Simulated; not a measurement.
# Ba2Ti2O6, r2SCAN: a self-consistent calculation at fixed positions

Program: an electronic-structure code (development build), plane waves with its own PAW datasets. The cell matches entry 5910149 of the Crystallography Open Database, at 1.014 times its volume per atom.

## Input

Lengths are in Å, energies in eV and positions fractional. Keys for the starting density, mixing and convergence are left out.

```yaml
crystal:
  lattice:
    - [3.98799239, 3.98799239, 0.0]
    - [0.0, 3.98799239, 3.98799239]
    - [3.98799239, 0.0, 3.98799239]
  atoms:
    - { symbol: Ba, position: [0.0, 0.0, 0.0] }
    - { symbol: Ba, position: [0.5, 0.5, 0.5] }
    - { symbol: Ti, position: [0.25, 0.25, 0.25] }
    - { symbol: Ti, position: [0.75, 0.75, 0.75] }
    - { symbol: O, position: [0.0, 0.5, 0.5] }
    - { symbol: O, position: [0.5, 0.0, 0.0] }
    - { symbol: O, position: [0.0, 0.5, 0.0] }
    - { symbol: O, position: [0.5, 0.0, 0.5] }
    - { symbol: O, position: [0.0, 0.0, 0.5] }
    - { symbol: O, position: [0.5, 0.5, 0.0] }
kpoints:
  mp_grid: { grid: [4, 4, 4], shift: [0.0, 0.0, 0.0] }
magnetization:
  spin_polarized: true
scf:
  occupations: { method: fermi_dirac }
hamiltonian:
  pseudopotentials: { kind: paw }
  xc: r2scan
basis:
  ecutwfc: 500
```

## Result

- Free energy: -20367.5846 eV per cell, -2036.7585 eV per atom (its zero depends on the PAW datasets)
- Energy extrapolated to zero smearing: -20367.5846 eV per cell
- Valence electrons: 80
- k-points at the start of the run: 8
- Spin: collinear, with every site's spin moment under 0.01 μB

Electrons near each atom are the smooth valence density's integral over a sphere (radii in Å: Ba 1.40, Ti 1.40, O 0.95). The spheres may overlap, only waves up to 11 Å⁻¹ are summed, and the values aren't ionic charges.

| Atom | Electrons |
|---|---|
| Ba 1 | 7.44 |
| Ba 2 | 7.44 |
| Ti 3 | 11.68 |
| Ti 4 | 11.68 |
| O 5 | 5.75 |
| O 6 | 5.75 |
| O 7 | 5.75 |
| O 8 | 5.75 |
| O 9 | 5.75 |
| O 10 | 5.75 |

Long-wave Fourier components of the smooth valence density, as its integral over the cell times exp(-iG·r), in electrons:

| h k l | d, Å | Re | Im |
|---|---|---|---|
| 1 0 1 | 3.988 | -17.0 | 0.00 |
| 1 1 0 | 3.988 | -17.0 | 0.00 |
| 0 1 1 | 3.988 | -17.0 | 0.00 |
| 0 1 -1 | 2.820 | 10.9 | 0.00 |
| 1 0 -1 | 2.820 | 10.9 | 0.00 |
| 1 1 2 | 2.820 | 10.9 | 0.00 |
| 1 2 1 | 2.820 | 10.9 | 0.00 |
| 1 -1 0 | 2.820 | 10.9 | 0.00 |
| 2 1 1 | 2.820 | 10.9 | 0.00 |
| 0 2 0 | 2.303 | 14.2 | 0.00 |
| 2 0 0 | 2.303 | 14.2 | 0.00 |
| 2 2 2 | 2.303 | 14.2 | 0.00 |
| 0 0 2 | 2.303 | 14.2 | 0.00 |
| 2 0 2 | 1.994 | 29.5 | 0.00 |

This state isn't known to be the ground state.
